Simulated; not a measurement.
# Ba2CoO6W, PBE +U: a self-consistent calculation at fixed positions

Program: an electronic-structure code (development build), plane waves with its own PAW datasets. The cell matches entry 4031514 of the Crystallography Open Database, at 1.018 times its volume per atom.

## Input

Lengths are in Å, energies in eV and positions fractional. Keys for the starting density, mixing and convergence are left out.

```yaml
crystal:
  lattice:
    - [0.0, 4.078314, 4.078314]
    - [4.078314, 0.0, 4.078314]
    - [4.078314, 4.078314, 0.0]
  atoms:
    - { symbol: Ba, position: [0.25, 0.25, 0.25] }
    - { symbol: Ba, position: [0.75, 0.75, 0.75] }
    - { symbol: Co, position: [0.0, 0.0, 0.0], spin: 3.0 }
    - { symbol: O, position: [0.7375, 0.2625, 0.2625] }
    - { symbol: O, position: [0.2625, 0.7375, 0.2625] }
    - { symbol: O, position: [0.2625, 0.7375, 0.7375] }
    - { symbol: O, position: [0.7375, 0.2625, 0.7375] }
    - { symbol: O, position: [0.2625, 0.2625, 0.7375] }
    - { symbol: O, position: [0.7375, 0.7375, 0.2625] }
    - { symbol: W, position: [0.5, 0.5, 0.5], spin: 1.0 }
kpoints:
  mp_grid: { grid: [4, 4, 4], shift: [0.0, 0.0, 0.0] }
magnetization:
  spin_polarized: true
scf:
  occupations: { method: fermi_dirac, width: 0.0989 }
hamiltonian:
  pseudopotentials: { kind: paw }
  xc: pbe
  hubbard:
    projectors: all-electron-ortho-atomic
    sites:
      - { species: Co, l: d, u_eff: 1.82 }
      - { species: W, l: d, u_eff: 2.47 }
    double_counting: amf
basis:
  ecutwfc: 420
```

## Result

- Free energy: -30823.5897 eV per cell, -3082.3590 eV per atom (its zero depends on the PAW datasets)
- Energy extrapolated to zero smearing: -30823.5891 eV per cell
- Valence electrons: 87
- k-points at the start of the run: 36 (the crystal's symmetry wasn't imposed)
- Spin: collinear
- Total spin moment of the cell: about 3.0 μB

Electrons near each atom are the smooth valence density's integral over a sphere (radii in Å: Ba 1.40, Co 1.39, O 0.95, W 1.40). The spheres may overlap, only waves up to 11 Å⁻¹ are summed, and the values aren't ionic charges. The spin moments are the program's own, from other spheres that don't overlap.

| Atom | Electrons | Spin moment, μB |
|---|---|---|
| Ba 1 | 7.41 | 0.00 |
| Ba 2 | 7.41 | 0.00 |
| Co 3 | 16.30 | 2.55 |
| O 4 | 5.73 | 0.05 |
| O 5 | 5.73 | 0.05 |
| O 6 | 5.73 | 0.05 |
| O 7 | 5.73 | 0.05 |
| O 8 | 5.73 | 0.05 |
| O 9 | 5.73 | 0.05 |
| W 10 | 13.37 | 0.02 |

Long-wave Fourier components of the smooth valence density, as its integral over the cell times exp(-iG·r), in electrons:

| h k l | d, Å | Re | Im |
|---|---|---|---|
| 0 0 1 | 4.709 | 1.87 | 0.00 |
| 0 1 0 | 4.709 | 1.87 | 0.00 |
| 1 0 0 | 4.709 | 1.87 | 0.00 |
| 1 1 1 | 4.709 | 1.89 | 0.00 |
| 0 1 1 | 4.078 | 23.2 | 0.00 |
| 1 0 1 | 4.078 | 23.2 | 0.00 |
| 1 1 0 | 4.078 | 23.2 | 0.00 |
| 0 1 -1 | 2.884 | 16.7 | 0.00 |
| 1 0 -1 | 2.884 | 16.7 | 0.00 |
| 1 1 2 | 2.884 | 16.8 | 0.00 |
| 1 2 1 | 2.884 | 16.8 | 0.00 |
| 1 -1 0 | 2.884 | 16.7 | 0.00 |
| 2 1 1 | 2.884 | 16.8 | 0.00 |
| 0 1 2 | 2.459 | 6.21 | 0.00 |

This state isn't known to be the ground state.
